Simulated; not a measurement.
# ZnWO6Sr2, PBE: a self-consistent calculation at fixed positions

Program: an electronic-structure code (development build), plane waves with its own PAW datasets. The cell matches entry 1541623 of the Crystallography Open Database, at 0.996 times its volume per atom.

## Input

Lengths are in Å, energies in eV and positions fractional. Keys for the starting density, mixing and convergence are left out.

```yaml
crystal:
  lattice:
    - [0.0, 3.972118, 3.972118]
    - [3.972118, 0.0, 3.972118]
    - [3.972118, 3.972118, 0.0]
  atoms:
    - { symbol: Zn, position: [0.5, 0.5, 0.5] }
    - { symbol: W, position: [0.0, 0.0, 0.0] }
    - { symbol: O, position: [0.725, 0.275, 0.275] }
    - { symbol: O, position: [0.275, 0.725, 0.275] }
    - { symbol: O, position: [0.275, 0.725, 0.725] }
    - { symbol: O, position: [0.725, 0.275, 0.725] }
    - { symbol: O, position: [0.275, 0.275, 0.725] }
    - { symbol: O, position: [0.725, 0.725, 0.275] }
    - { symbol: Sr, position: [0.25, 0.25, 0.25] }
    - { symbol: Sr, position: [0.75, 0.75, 0.75] }
kpoints:
  mp_grid: { grid: [4, 4, 4], shift: [0.0, 0.0, 0.0] }
magnetization:
  spin_polarized: false
scf:
  occupations: { method: fermi_dirac }
  lower_state_search: "off"
hamiltonian:
  pseudopotentials: { kind: paw }
  xc: pbe
basis:
  ecutwfc: 420
```

## Result

- Free energy: -24198.6199 eV per cell, -2419.8620 eV per atom (its zero depends on the PAW datasets)
- Energy extrapolated to zero smearing: -24198.5750 eV per cell
- Valence electrons: 82
- k-points at the start of the run: 8
- Spin: not polarised

Electrons near each atom are the smooth valence density's integral over a sphere (radii in Å: Zn 1.40, W 1.40, O 0.95, Sr 1.40). The spheres may overlap, only waves up to 11 Å⁻¹ are summed, and the values aren't ionic charges.

| Atom | Electrons |
|---|---|
| Zn 1 | 14.39 |
| W 2 | 12.06 |
| O 3 | 5.68 |
| O 4 | 5.68 |
| O 5 | 5.68 |
| O 6 | 5.68 |
| O 7 | 5.68 |
| O 8 | 5.68 |
| Sr 9 | 8.03 |
| Sr 10 | 8.03 |

Long-wave Fourier components of the smooth valence density, as its integral over the cell times exp(-iG·r), in electrons:

| h k l | d, Å | Re | Im |
|---|---|---|---|
| 0 1 0 | 4.587 | -4.94 | 0.00 |
| 1 0 0 | 4.587 | -4.94 | 0.00 |
| 1 1 1 | 4.587 | -4.94 | 0.00 |
| 0 0 1 | 4.587 | -4.94 | 0.00 |
| 0 1 1 | 3.972 | 17.2 | 0.00 |
| 1 0 1 | 3.972 | 17.2 | 0.00 |
| 1 1 0 | 3.972 | 17.2 | 0.00 |
| 1 1 2 | 2.809 | 15.4 | 0.00 |
| 1 2 1 | 2.809 | 15.4 | 0.00 |
| 1 -1 0 | 2.809 | 15.4 | 0.00 |
| 2 1 1 | 2.809 | 15.4 | 0.00 |
| 0 1 -1 | 2.809 | 15.4 | 0.00 |
| 1 0 -1 | 2.809 | 15.4 | 0.00 |
| 0 1 2 | 2.395 | -0.96 | 0.00 |

This state isn't known to be the ground state.
